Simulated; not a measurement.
# Cs2Cd2Br6, a composed functional: a self-consistent calculation at fixed positions

Program: an electronic-structure code (development build), plane waves with its own PAW datasets. The cell is strained, with displaced atoms. It was generated, and needn't be a real material.

## Input

Lengths are in Å, energies in eV and positions fractional. Keys for the starting density, mixing and convergence are left out.

```yaml
crystal:
  lattice:
    - [3.800086, 6.490584, -0.051372]
    - [-3.819386, 6.501727, -0.057284]
    - [0.005158, -0.054728, 6.555713]
  atoms:
    - { symbol: Cs, position: [0.324009, 0.388347, 0.677509] }
    - { symbol: Cs, position: [0.664333, 0.695536, 0.188665] }
    - { symbol: Cd, position: [0.98274, 0.047128, 0.354026] }
    - { symbol: Cd, position: [0.990448, 0.023715, 0.897786] }
    - { symbol: Br, position: [0.32416, 0.848509, 0.645684] }
    - { symbol: Br, position: [0.114166, 0.229614, 0.126195] }
    - { symbol: Br, position: [0.830103, 0.312972, 0.595264] }
    - { symbol: Br, position: [0.640063, 0.231055, 0.162599] }
    - { symbol: Br, position: [0.86065, 0.796377, 0.628346] }
    - { symbol: Br, position: [0.141671, 0.669665, 0.087911] }
kpoints:
  mp_grid: { grid: [3, 3, 3], shift: [0.5, 0.0, 0.0] }
magnetization:
  spin_polarized: false
scf:
  occupations: { method: fermi_dirac, width: 0.0169 }
  lower_state_search: "off"
hamiltonian:
  pseudopotentials: { kind: paw }
  xc: { exchange: r2scan, correlation: pbesol }
basis:
  ecutwfc: 500
```

## Result

- Free energy: -44754.2903 eV per cell, -4475.4290 eV per atom (its zero depends on the PAW datasets)
- Energy extrapolated to zero smearing: -44754.2903 eV per cell
- Valence electrons: 100
- k-points at the start of the run: 14
- Spin: not polarised

Electrons near each atom are the smooth valence density's integral over a sphere (radii in Å: Cs 1.40, Cd 1.40, Br 1.40). The spheres may overlap, only waves up to 11 Å⁻¹ are summed, and the values aren't ionic charges.

| Atom | Electrons |
|---|---|
| Cs 1 | 6.70 |
| Cs 2 | 6.69 |
| Cd 3 | 18.79 |
| Cd 4 | 18.61 |
| Br 5 | 6.15 |
| Br 6 | 6.22 |
| Br 7 | 6.29 |
| Br 8 | 6.19 |
| Br 9 | 6.14 |
| Br 10 | 6.16 |

Long-wave Fourier components of the smooth valence density, as its integral over the cell times exp(-iG·r), in electrons:

| h k l | d, Å | Re | Im |
|---|---|---|---|
| 0 1 0 | 6.581 | 29.0 | -7.31 |
| 1 0 0 | 6.564 | 37.7 | 3.33 |
| 0 0 1 | 6.555 | 2.64 | -3.68 |
| 1 1 0 | 6.495 | 35.8 | -3.58 |
| 0 1 -1 | 4.667 | 6.11 | 2.37 |
| 1 0 -1 | 4.655 | -2.77 | -0.97 |
| 1 1 -1 | 4.653 | 7.01 | 4.01 |
| 1 0 1 | 4.622 | 10.8 | -5.93 |
| 0 1 1 | 4.622 | -1.79 | -2.13 |
| 1 1 1 | 4.576 | -2.96 | 1.27 |
| 1 -1 0 | 3.810 | 28.4 | 9.71 |
| 1 2 0 | 3.769 | 27.5 | -18.7 |
| 2 1 0 | 3.760 | 30.6 | -1.88 |
| 1 -1 1 | 3.296 | 6.14 | -2.65 |

This state isn't known to be the ground state.
